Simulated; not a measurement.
# Pb2Ni3S2, LDA with spin-orbit coupling: a self-consistent calculation at fixed positions

Program: an electronic-structure code (development build), plane waves with its own PAW datasets. The cell matches entry 9000048 of the Crystallography Open Database, at 1.045 times its volume per atom.

## Input

Lengths are in Å, energies in eV and positions fractional. Keys for the starting density, mixing and convergence are left out.

```yaml
crystal:
  lattice:
    - [2.828841, -1.633229, -4.619472]
    - [0.0, 3.266469, -4.619472]
    - [2.828841, 1.633229, 4.619472]
  atoms:
    - { symbol: Pb, position: [0.0, 0.0, 0.0] }
    - { symbol: Pb, position: [0.5, 0.5, 0.5] }
    - { symbol: Ni, position: [0.5, 0.0, 0.5], spin: 2, spin_axis: [0.5, -0.28867, -0.8165] }
    - { symbol: Ni, position: [0.0, 0.5, 0.5], spin: 2, spin_axis: [0.5, -0.28867, -0.8165] }
    - { symbol: Ni, position: [0.0, 0.0, 0.5], spin: 2, spin_axis: [0.5, -0.28867, -0.8165] }
    - { symbol: S, position: [0.285, 0.285, 0.855] }
    - { symbol: S, position: [0.715, 0.715, 0.145] }
kpoints:
  mp_grid: { grid: [4, 4, 4], shift: [0.0, 0.0, 0.0] }
magnetization:
  noncollinear: true
  spin_orbit: true
scf:
  occupations: { method: fermi_dirac, width: 0.0303 }
hamiltonian:
  pseudopotentials: { kind: paw_fr }
  xc: lda
basis:
  ecutwfc: 420
```

## Result

- Free energy: -42340.1401 eV per cell, -6048.5914 eV per atom (its zero depends on the PAW datasets)
- Energy extrapolated to zero smearing: -42340.1324 eV per cell
- Valence electrons: 94
- k-points at the start of the run: 36
- Spin: spinor wavefunctions, with every site's spin moment under 0.01 μB

Electrons near each atom are the smooth valence density's integral over a sphere (radii in Å: Pb 1.40, Ni 1.38, S 1.32). The spheres may overlap, only waves up to 11 Å⁻¹ are summed, and the values aren't ionic charges.

| Atom | Electrons |
|---|---|
| Pb 1 | 11.98 |
| Pb 2 | 12.01 |
| Ni 3 | 17.64 |
| Ni 4 | 17.64 |
| Ni 5 | 17.64 |
| S 6 | 5.29 |
| S 7 | 5.29 |

Long-wave Fourier components of the smooth valence density, as its integral over the cell times exp(-iG·r), in electrons:

| h k l | d, Å | Re | Im |
|---|---|---|---|
| 0 1 0 | 4.620 | 14.0 | 0.00 |
| 0 0 1 | 4.620 | -42.3 | 0.00 |
| 1 0 0 | 4.620 | 14.0 | 0.00 |
| 1 1 -1 | 4.620 | 14.0 | 0.00 |
| 0 1 -1 | 4.001 | -2.95 | 0.00 |
| 1 1 0 | 4.001 | -2.95 | 0.00 |
| 1 0 -1 | 4.001 | -2.95 | 0.00 |
| 0 1 1 | 2.829 | 3.72 | 0.00 |
| 1 -1 0 | 2.829 | 5.35 | 0.00 |
| 1 0 1 | 2.829 | 3.72 | 0.00 |
| 1 2 -1 | 2.829 | 5.35 | 0.00 |
| 1 1 -2 | 2.829 | 3.72 | 0.00 |
| 2 1 -1 | 2.829 | 5.35 | 0.00 |
| 1 -1 -1 | 2.412 | 14.0 | 0.00 |

This state isn't known to be the ground state.
